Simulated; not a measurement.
# Ho2Cs2Se6Zn2, PBE: a self-consistent calculation at fixed positions

Program: an electronic-structure code (development build), plane waves with its own PAW datasets. The cell is strained, with displaced atoms. It was generated, and needn't be a real material.

## Input

Lengths are in Å, energies in eV and positions fractional. Keys for the starting density, mixing and convergence are left out.

```yaml
crystal:
  lattice:
    - [4.287333, 0.143581, -0.133299]
    - [1.86861, -7.812615, -0.033597]
    - [0.351934, 0.045553, -11.437015]
  atoms:
    - { symbol: Ho, position: [0.942804, 0.995696, 0.005629] }
    - { symbol: Ho, position: [0.980078, 0.026618, 0.513649] }
    - { symbol: Cs, position: [0.70812, 0.554937, 0.735234] }
    - { symbol: Cs, position: [0.324792, 0.477521, 0.235674] }
    - { symbol: Se, position: [0.356044, 0.250171, 0.929295] }
    - { symbol: Se, position: [0.642447, 0.760978, 0.441718] }
    - { symbol: Se, position: [0.566557, 0.755907, 0.043858] }
    - { symbol: Se, position: [0.358749, 0.215536, 0.564064] }
    - { symbol: Se, position: [0.088374, 0.853174, 0.75111] }
    - { symbol: Se, position: [0.963226, 0.080443, 0.258797] }
    - { symbol: Zn, position: [0.4239, 0.07996, 0.752955] }
    - { symbol: Zn, position: [0.570855, 0.937597, 0.231623] }
kpoints:
  mp_grid: { grid: [4, 3, 2], shift: [0.5, 0.0, 0.0] }
magnetization:
  spin_polarized: false
scf:
  occupations: { method: fermi_dirac }
  lower_state_search: "off"
hamiltonian:
  pseudopotentials: { kind: paw }
  xc: pbe
basis:
  ecutwfc: 420
```

## Result

- Free energy: -73441.9205 eV per cell, -6120.1600 eV per atom (its zero depends on the PAW datasets)
- Energy extrapolated to zero smearing: -73441.1831 eV per cell
- Valence electrons: 180
- k-points at the start of the run: 12
- Spin: not polarised

Electrons near each atom are the smooth valence density's integral over a sphere (radii in Å: Ho 1.40, Cs 1.40, Se 1.40, Zn 1.40). The spheres may overlap, only waves up to 11 Å⁻¹ are summed, and the values aren't ionic charges.

| Atom | Electrons |
|---|---|
| Ho 1 | 18.85 |
| Ho 2 | 18.94 |
| Cs 3 | 6.71 |
| Cs 4 | 6.69 |
| Se 5 | 14.99 |
| Se 6 | 14.89 |
| Se 7 | 15.02 |
| Se 8 | 15.19 |
| Se 9 | 15.03 |
| Se 10 | 15.16 |
| Zn 11 | 11.24 |
| Zn 12 | 11.28 |

Long-wave Fourier components of the smooth valence density, as its integral over the cell times exp(-iG·r), in electrons:

| h k l | d, Å | Re | Im |
|---|---|---|---|
| 0 0 1 | 11.420 | 1.02 | 4.15 |
| 0 1 0 | 7.871 | 71.2 | 2.80 |
| 0 1 -1 | 6.496 | -11.2 | 6.89 |
| 0 1 1 | 6.465 | 6.48 | 2.00 |
| 0 0 2 | 5.710 | 15.7 | -4.02 |
| 0 1 -2 | 4.633 | 8.53 | 1.60 |
| 0 1 2 | 4.611 | 9.34 | -6.93 |
| 1 0 0 | 4.197 | -2.27 | -0.95 |
| 1 1 0 | 4.055 | -0.74 | 1.86 |
| 1 0 1 | 4.021 | 16.6 | -1.51 |
| 0 2 0 | 3.935 | 4.25 | -8.38 |
| 1 1 1 | 3.892 | -6.90 | 0.39 |
| 1 0 -1 | 3.863 | -28.6 | -0.91 |
| 0 0 3 | 3.807 | -0.20 | 5.10 |

This state isn't known to be the ground state.
